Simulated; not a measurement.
# CsCdCl3, PBE: a self-consistent calculation at fixed positions

Program: an electronic-structure code (development build), plane waves with its own PAW datasets. The cell matches entry 1010123 of the Crystallography Open Database, at 0.989 times its volume per atom.

## Input

Lengths are in Å, energies in eV and positions fractional. Keys for the starting density, mixing and convergence are left out.

```yaml
crystal:
  lattice:
    - [5.180386, 0.0, 0.0]
    - [0.0, 5.180386, 0.0]
    - [0.0, 0.0, 5.180386]
  atoms:
    - { symbol: Cs, position: [0.0, 0.0, 0.0] }
    - { symbol: Cd, position: [0.5, 0.5, 0.5] }
    - { symbol: Cl, position: [0.0, 0.5, 0.5] }
    - { symbol: Cl, position: [0.5, 0.0, 0.5] }
    - { symbol: Cl, position: [0.5, 0.5, 0.0] }
kpoints:
  mp_grid: { grid: [4, 4, 4], shift: [0.5, 0.5, 0.5] }
magnetization:
  spin_polarized: false
scf:
  occupations: { method: fermi_dirac }
  lower_state_search: "off"
hamiltonian:
  pseudopotentials: { kind: paw }
  xc: pbe
basis:
  ecutwfc: 420
```

## Result

- Free energy: -17171.0616 eV per cell, -3434.2123 eV per atom (its zero depends on the PAW datasets)
- Energy extrapolated to zero smearing: -17171.0616 eV per cell
- Valence electrons: 50
- k-points at the start of the run: 4
- Spin: not polarised

Electrons near each atom are the smooth valence density's integral over a sphere (radii in Å: Cs 1.40, Cd 1.40, Cl 1.28). The spheres may overlap, only waves up to 11 Å⁻¹ are summed, and the values aren't ionic charges.

| Atom | Electrons |
|---|---|
| Cs 1 | 6.69 |
| Cd 2 | 18.64 |
| Cl 3 | 6.25 |
| Cl 4 | 6.25 |
| Cl 5 | 6.25 |

Long-wave Fourier components of the smooth valence density, as its integral over the cell times exp(-iG·r), in electrons:

| h k l | d, Å | Re | Im |
|---|---|---|---|
| 0 0 1 | 5.180 | -16.7 | 0.00 |
| 0 1 0 | 5.180 | -16.7 | 0.00 |
| 1 0 0 | 5.180 | -16.7 | 0.00 |
| 0 1 1 | 3.663 | 14.7 | 0.00 |
| 0 1 -1 | 3.663 | 14.7 | 0.00 |
| 1 0 1 | 3.663 | 14.7 | 0.00 |
| 1 0 -1 | 3.663 | 14.7 | 0.00 |
| 1 1 0 | 3.663 | 14.7 | 0.00 |
| 1 -1 0 | 3.663 | 14.7 | 0.00 |
| 1 1 1 | 2.991 | 0.13 | 0.00 |
| 1 1 -1 | 2.991 | 0.13 | 0.00 |
| 1 -1 1 | 2.991 | 0.13 | 0.00 |
| 1 -1 -1 | 2.991 | 0.13 | 0.00 |
| 0 0 2 | 2.590 | 22.4 | 0.00 |

This state isn't known to be the ground state.
